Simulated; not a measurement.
# La2Ag2, revPBE: a self-consistent calculation at fixed positions

Program: an electronic-structure code (development build), plane waves with its own PAW datasets. The cell is disordered. It was generated, and needn't be a real material.

## Input

Lengths are in Å, energies in eV and positions fractional. Keys for the starting density, mixing and convergence are left out.

```yaml
crystal:
  lattice:
    - [5.50445, -0.265768, -1.083862]
    - [-0.144155, 5.377805, -0.425204]
    - [-0.422782, 0.38031, 4.124515]
  atoms:
    - { symbol: La, position: [0.578154, 0.106056, 0.623067] }
    - { symbol: La, position: [0.178942, 0.611872, 0.348424] }
    - { symbol: Ag, position: [0.989992, 0.105199, 0.29133] }
    - { symbol: Ag, position: [0.600153, 0.580075, 0.025796] }
kpoints:
  mp_grid: { grid: [4, 4, 5], shift: [0.5, 0.0, 0.5] }
magnetization:
  spin_polarized: false
scf:
  occupations: { method: fermi_dirac }
  lower_state_search: "off"
hamiltonian:
  pseudopotentials: { kind: paw }
  xc: revpbe
basis:
  ecutwfc: 420
```

## Result

- Free energy: -27706.2115 eV per cell, -6926.5529 eV per atom (its zero depends on the PAW datasets)
- Energy extrapolated to zero smearing: -27706.1470 eV per cell
- Valence electrons: 60
- k-points at the start of the run: 40
- Spin: not polarised

Electrons near each atom are the smooth valence density's integral over a sphere (radii in Å: La 1.40, Ag 1.40). The spheres may overlap, only waves up to 11 Å⁻¹ are summed, and the values aren't ionic charges.

| Atom | Electrons |
|---|---|
| La 1 | 8.22 |
| La 2 | 8.28 |
| Ag 3 | 18.18 |
| Ag 4 | 18.10 |

Long-wave Fourier components of the smooth valence density, as its integral over the cell times exp(-iG·r), in electrons:

| h k l | d, Å | Re | Im |
|---|---|---|---|
| 0 1 0 | 5.387 | -1.25 | -1.98 |
| 1 0 0 | 5.358 | -0.33 | 7.49 |
| 0 0 1 | 3.978 | 3.34 | -17.5 |
| 1 -1 0 | 3.910 | 14.9 | 9.29 |
| 1 0 -1 | 3.770 | -9.67 | 26.6 |
| 1 1 0 | 3.697 | 17.2 | -11.1 |
| 0 1 -1 | 3.203 | -12.0 | 11.6 |
| 0 1 1 | 3.198 | -17.2 | 5.55 |
| 1 -1 -1 | 3.145 | 5.51 | 6.90 |
| 1 1 -1 | 3.035 | 11.3 | -1.44 |
| 1 0 1 | 2.821 | -13.3 | -6.11 |
| 0 2 0 | 2.694 | 10.3 | -27.3 |
| 2 0 0 | 2.679 | 14.6 | -14.7 |
| 2 0 -1 | 2.606 | 0.99 | 0.91 |

This state isn't known to be the ground state.
